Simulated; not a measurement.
# CsCdN3O6, a composed functional: a self-consistent calculation at fixed positions

Program: an electronic-structure code (development build), plane waves with its own PAW datasets. The cell is strained, with displaced atoms. It was generated, and needn't be a real material.

## Input

Lengths are in Å, energies in eV and positions fractional. Keys for the starting density, mixing and convergence are left out.

```yaml
crystal:
  lattice:
    - [5.317692, -0.039456, 0.192256]
    - [-0.039456, 5.533977, -0.108757]
    - [0.192256, -0.108757, 5.329388]
  atoms:
    - { symbol: Cs, position: [0.997514, 0.002508, 0.993243] }
    - { symbol: Cd, position: [0.50828, 0.497098, 0.497133] }
    - { symbol: "N", position: [0.000974, 0.485353, 0.493304] }
    - { symbol: "N", position: [0.50864, 0.99865, 0.493936] }
    - { symbol: "N", position: [0.504987, 0.494038, 0.993924] }
    - { symbol: O, position: [0.998939, 0.244604, 0.497499] }
    - { symbol: O, position: [0.003331, 0.770744, 0.504513] }
    - { symbol: O, position: [0.492706, 0.997181, 0.233289] }
    - { symbol: O, position: [0.498896, 0.005637, 0.75218] }
    - { symbol: O, position: [0.24198, 0.500287, 0.002805] }
    - { symbol: O, position: [0.762555, 0.502893, 0.007144] }
kpoints:
  mp_grid: { grid: [4, 3, 4], shift: [0.0, 0.0, 0.0] }
magnetization:
  spin_polarized: false
scf:
  occupations: { method: fermi_dirac }
  lower_state_search: "off"
hamiltonian:
  pseudopotentials: { kind: paw }
  xc: { exchange: r2scan, correlation: pbesol }
basis:
  ecutwfc: 500
```

## Result

- Free energy: -18524.0763 eV per cell, -1684.0069 eV per atom (its zero depends on the PAW datasets)
- Energy extrapolated to zero smearing: -18523.8764 eV per cell
- Valence electrons: 80
- k-points at the start of the run: 26
- Spin: not polarised

Electrons near each atom are the smooth valence density's integral over a sphere (radii in Å: Cs 1.40, Cd 1.40, N 1.02, O 0.95). The spheres may overlap, only waves up to 11 Å⁻¹ are summed, and the values aren't ionic charges.

| Atom | Electrons |
|---|---|
| Cs 1 | 6.74 |
| Cd 2 | 18.44 |
| N 3 | 5.02 |
| N 4 | 5.16 |
| N 5 | 5.17 |
| O 6 | 5.71 |
| O 7 | 5.42 |
| O 8 | 5.60 |
| O 9 | 5.64 |
| O 10 | 5.60 |
| O 11 | 5.63 |

Long-wave Fourier components of the smooth valence density, as its integral over the cell times exp(-iG·r), in electrons:

| h k l | d, Å | Re | Im |
|---|---|---|---|
| 0 1 0 | 5.530 | -14.4 | -0.88 |
| 0 0 1 | 5.316 | -14.7 | -0.46 |
| 1 0 0 | 5.307 | -14.4 | 0.97 |
| 0 1 -1 | 3.910 | 6.17 | -0.25 |
| 1 0 1 | 3.898 | 6.32 | -0.57 |
| 1 -1 0 | 3.853 | 6.45 | -1.00 |
| 1 1 0 | 3.806 | 6.52 | -0.72 |
| 0 1 1 | 3.759 | 6.04 | 1.07 |
| 1 0 -1 | 3.628 | 5.96 | -1.01 |
| 1 -1 1 | 3.245 | -2.27 | 0.69 |
| 1 1 1 | 3.131 | -3.73 | 0.99 |
| 1 1 -1 | 3.059 | -2.35 | 0.24 |
| 1 -1 -1 | 3.008 | -2.92 | -0.09 |
| 0 2 0 | 2.765 | 31.8 | 1.65 |

This state isn't known to be the ground state.
